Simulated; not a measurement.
# CoF2Al2H4, PBE +U: a self-consistent calculation at fixed positions

Program: an electronic-structure code (development build), plane waves with its own PAW datasets. The cell is a known structure type with other elements put in, at an estimated volume. It was generated, and needn't be a real material.

## Input

Lengths are in Å, energies in eV and positions fractional. Keys for the starting density, mixing and convergence are left out.

```yaml
crystal:
  lattice:
    - [0.0, 3.195984, 0.0]
    - [5.25974, -1.597992, 0.0]
    - [1.342996, 0.0, -4.773719]
  atoms:
    - { symbol: Co, position: [0.0, 0.0, 0.0] }
    - { symbol: F, position: [0.8812, 0.7624, 0.7537] }
    - { symbol: F, position: [0.1188, 0.2376, 0.2463] }
    - { symbol: Al, position: [0.6067, 0.2134, 0.7706] }
    - { symbol: Al, position: [0.3933, 0.7866, 0.2294] }
    - { symbol: H, position: [0.61, 0.22, 0.566] }
    - { symbol: H, position: [0.39, 0.78, 0.434] }
    - { symbol: H, position: [0.701, 0.402, 0.7762] }
    - { symbol: H, position: [0.299, 0.598, 0.2238] }
kpoints:
  mp_grid: { grid: [6, 4, 4], shift: [0.5, 0.5, 0.0] }
magnetization:
  spin_polarized: true
scf:
  occupations: { method: fermi_dirac }
hamiltonian:
  pseudopotentials: { kind: paw }
  xc: pbe
  hubbard:
    projectors: all-electron-ortho-atomic
    sites: [{ species: Co, l: d, u_eff: 4.64 }]
    double_counting: amf
basis:
  ecutwfc: 420
```

## Result

- Free energy: -7851.1495 eV per cell, -872.3499 eV per atom (its zero depends on the PAW datasets)
- Energy extrapolated to zero smearing: -7851.1085 eV per cell
- Valence electrons: 41
- k-points at the start of the run: 48
- Spin: collinear
- Total spin moment of the cell: about 1.0 μB

Electrons near each atom are the smooth valence density's integral over a sphere (radii in Å: Co 1.39, F 0.96, Al 1.40, H 0.66). The spheres may overlap, only waves up to 11 Å⁻¹ are summed, and the values aren't ionic charges. The spin moments are the program's own, from other spheres that don't overlap.

| Atom | Electrons | Spin moment, μB |
|---|---|---|
| Co 1 | 17.38 | 0.68 |
| F 2 | 6.60 | 0.04 |
| F 3 | 6.60 | 0.04 |
| Al 4 | 4.08 | 0.00 |
| Al 5 | 4.08 | 0.00 |
| H 6 | 0.94 | 0.01 |
| H 7 | 0.94 | 0.01 |
| H 8 | 0.94 | 0.01 |
| H 9 | 0.94 | 0.01 |

Eigenvalues of the Hubbard occupation matrices (spin up; spin down):

- Co 1 3d: 0.52 0.90 0.93 0.98 0.99; 0.09 0.65 0.91 0.93 0.98

Long-wave Fourier components of the smooth valence density, as its integral over the cell times exp(-iG·r), in electrons:

| h k l | d, Å | Re | Im |
|---|---|---|---|
| 0 1 0 | 5.063 | 15.6 | 0.00 |
| 0 0 1 | 4.774 | 14.1 | 0.00 |
| 0 1 1 | 4.066 | 5.24 | 0.00 |
| 0 1 -1 | 3.082 | 20.6 | 0.00 |
| 1 0 0 | 3.048 | 17.8 | 0.00 |
| 1 -1 0 | 3.048 | 17.8 | 0.00 |
| 1 0 1 | 2.670 | 3.77 | 0.00 |
| 1 -1 -1 | 2.670 | 3.77 | 0.00 |
| 0 2 1 | 2.539 | 10.3 | 0.00 |
| 0 2 0 | 2.532 | 0.79 | 0.00 |
| 1 0 -1 | 2.479 | 20.8 | 0.00 |
| 1 -1 1 | 2.479 | 20.8 | 0.00 |
| 0 1 2 | 2.427 | 10.8 | 0.00 |
| 0 0 2 | 2.387 | 1.40 | 0.00 |

This state isn't known to be the ground state.
